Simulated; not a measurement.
# Au4Yb4Sb4, PBE: a self-consistent calculation at fixed positions

Program: an electronic-structure code (development build), plane waves with its own PAW datasets. The cell is a slab in vacuum. It was generated, and needn't be a real material.

## Input

Lengths are in Å, energies in eV and positions fractional. Keys for the starting density, mixing and convergence are left out.

```yaml
crystal:
  lattice:
    - [4.425972, 0.0, 0.0]
    - [0.24683, 7.314529, 0.0]
    - [0.0, 0.0, 19.670153]
  atoms:
    - { symbol: Au, position: [0.234972, 0.062957, 0.164908] }
    - { symbol: Au, position: [0.758044, 0.072359, 0.371084] }
    - { symbol: Au, position: [0.255831, 0.534632, 0.030726] }
    - { symbol: Au, position: [0.774716, 0.555419, 0.231063] }
    - { symbol: Yb, position: [0.765809, 0.234501, 0.097561] }
    - { symbol: Yb, position: [0.226348, 0.240183, 0.298846] }
    - { symbol: Yb, position: [0.777397, 0.748702, 0.101522] }
    - { symbol: Yb, position: [0.282831, 0.762833, 0.29826] }
    - { symbol: Sb, position: [0.268922, 0.481234, 0.165168] }
    - { symbol: Sb, position: [0.762638, 0.48584, 0.364191] }
    - { symbol: Sb, position: [0.253184, 0.977949, 0.040982] }
    - { symbol: Sb, position: [0.749531, 0.979319, 0.225672] }
kpoints:
  mp_grid: { grid: [4, 3, 1], shift: [0.5, 0.0, 0.0] }
magnetization:
  spin_polarized: false
scf:
  occupations: { method: fermi_dirac }
  lower_state_search: "off"
hamiltonian:
  pseudopotentials: { kind: paw }
  xc: pbe
basis:
  ecutwfc: 420
```

## Result

- Free energy: -133719.3365 eV per cell, -11143.2780 eV per atom (its zero depends on the PAW datasets)
- Energy extrapolated to zero smearing: -133719.0846 eV per cell
- Valence electrons: 232
- k-points at the start of the run: 6
- Spin: not polarised

Electrons near each atom are the smooth valence density's integral over a sphere (radii in Å: Au 1.40, Yb 1.40, Sb 1.40). The spheres may overlap, only waves up to 11 Å⁻¹ are summed, and the values aren't ionic charges.

| Atom | Electrons |
|---|---|
| Au 1 | 18.25 |
| Au 2 | 17.78 |
| Au 3 | 17.79 |
| Au 4 | 18.11 |
| Yb 5 | 22.14 |
| Yb 6 | 22.13 |
| Yb 7 | 22.15 |
| Yb 8 | 22.06 |
| Sb 9 | 13.38 |
| Sb 10 | 13.16 |
| Sb 11 | 13.29 |
| Sb 12 | 13.42 |

Long-wave Fourier components of the smooth valence density, as the integral over the cell of the density times exp(-iG·r), in electrons:

| h k l | d, Å | Re | Im |
|---|---|---|---|
| 0 0 1 | 19.670 | 55.8 | -167 |
| 0 0 2 | 9.835 | -43.4 | -35.6 |
| 0 1 0 | 7.314 | 3.40 | -3.75 |
| 0 1 1 | 6.856 | -7.57 | 3.43 |
| 0 1 -1 | 6.856 | 0.84 | 12.7 |
| 0 0 3 | 6.557 | 27.0 | -24.9 |
| 0 1 2 | 5.869 | 3.28 | 0.59 |
| 0 1 -2 | 5.869 | -9.03 | 1.57 |
| 0 0 4 | 4.918 | -19.4 | -50.9 |
| 0 1 3 | 4.882 | -13.6 | -4.67 |
| 0 1 -3 | 4.882 | 4.76 | 6.93 |
| 1 0 0 | 4.423 | 7.48 | 0.21 |
| 1 0 1 | 4.316 | 6.04 | -15.8 |
| 1 0 -1 | 4.316 | 0.02 | -4.94 |

This state isn't known to be the ground state.
